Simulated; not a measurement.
# K4O8Ga4, a composed functional: a self-consistent calculation at fixed positions

Program: an electronic-structure code (development build), plane waves with its own PAW datasets. The cell is a slab in vacuum. It was generated, and needn't be a real material.

## Input

Lengths are in Å, energies in eV and positions fractional. Keys for the starting density, mixing and convergence are left out.

```yaml
crystal:
  lattice:
    - [5.691882, 0.0, 0.0]
    - [0.146482, -5.975174, 0.0]
    - [0.0, 0.0, 23.2274965]
  atoms:
    - { symbol: K, position: [0.030372, 0.433483, 0.36594559] }
    - { symbol: K, position: [0.504014, 0.552093, 0.44864306] }
    - { symbol: K, position: [0.542731, 0.101484, 0.54639026] }
    - { symbol: K, position: [0.945771, 0.98859, 0.63405441] }
    - { symbol: O, position: [0.08639, 0.594065, 0.4725402] }
    - { symbol: O, position: [0.538903, 0.370841, 0.36928998] }
    - { symbol: O, position: [0.531387, 0.915193, 0.62953841] }
    - { symbol: O, position: [0.082965, 0.139492, 0.52958351] }
    - { symbol: O, position: [0.154007, 0.035561, 0.39055951] }
    - { symbol: O, position: [0.643145, 0.965032, 0.44855159] }
    - { symbol: O, position: [0.677422, 0.451041, 0.54831939] }
    - { symbol: O, position: [0.095615, 0.544191, 0.61598957] }
    - { symbol: Ga, position: [0.989973, 0.927384, 0.45685185] }
    - { symbol: Ga, position: [0.462487, 0.077756, 0.37824964] }
    - { symbol: Ga, position: [0.459449, 0.553656, 0.62295939] }
    - { symbol: Ga, position: [0.939202, 0.464121, 0.5392957] }
kpoints:
  mp_grid: { grid: [3, 3, 1], shift: [0.0, 0.0, 0.0] }
magnetization:
  spin_polarized: false
scf:
  occupations: { method: fermi_dirac, width: 0.1461 }
  lower_state_search: "off"
hamiltonian:
  pseudopotentials: { kind: paw }
  xc: { exchange: r2scan, correlation: pbesol }
efield:
  axis: 3
  dipole_correction: true
basis:
  ecutwfc: 500
```

## Result

- Free energy: -25922.7147 eV per cell, -1620.1697 eV per atom (its zero depends on the PAW datasets)
- Energy extrapolated to zero smearing: -25922.6583 eV per cell
- Valence electrons: 136
- k-points at the start of the run: 5
- Spin: not polarised

Electrons near each atom are the smooth valence density's integral over a sphere (radii in Å: K 1.40, O 0.95, Ga 1.40). The spheres may overlap, only waves up to 11 Å⁻¹ are summed, and the values aren't ionic charges.

| Atom | Electrons |
|---|---|
| K 1 | 7.86 |
| K 2 | 8.06 |
| K 3 | 8.09 |
| K 4 | 7.88 |
| O 5 | 5.65 |
| O 6 | 5.65 |
| O 7 | 5.50 |
| O 8 | 5.57 |
| O 9 | 5.73 |
| O 10 | 5.64 |
| O 11 | 5.98 |
| O 12 | 5.55 |
| Ga 13 | 12.13 |
| Ga 14 | 12.65 |
| Ga 15 | 11.58 |
| Ga 16 | 13.77 |

Long-wave Fourier components of the smooth valence density, as the integral over the cell of the density times exp(-iG·r), in electrons:

| h k l | d, Å | Re | Im |
|---|---|---|---|
| 0 0 1 | 23.227 | -113 | -0.34 |
| 0 0 2 | 11.614 | 56.6 | 0.89 |
| 0 0 3 | 7.742 | 0.56 | -1.55 |
| 0 1 0 | 5.975 | -1.85 | -6.37 |
| 0 0 4 | 5.807 | -30.7 | 1.86 |
| 0 1 1 | 5.787 | -8.00 | -3.04 |
| 0 1 -1 | 5.787 | 11.8 | 12.6 |
| 1 0 0 | 5.690 | -0.05 | 0.93 |
| 1 0 1 | 5.527 | -7.82 | -1.37 |
| 1 0 -1 | 5.527 | 1.48 | -3.77 |
| 0 1 2 | 5.313 | 8.32 | 13.9 |
| 0 1 -2 | 5.313 | -12.5 | -16.0 |
| 1 0 2 | 5.110 | 18.1 | 4.65 |
| 1 0 -2 | 5.110 | 3.75 | 8.25 |

This state isn't known to be the ground state.
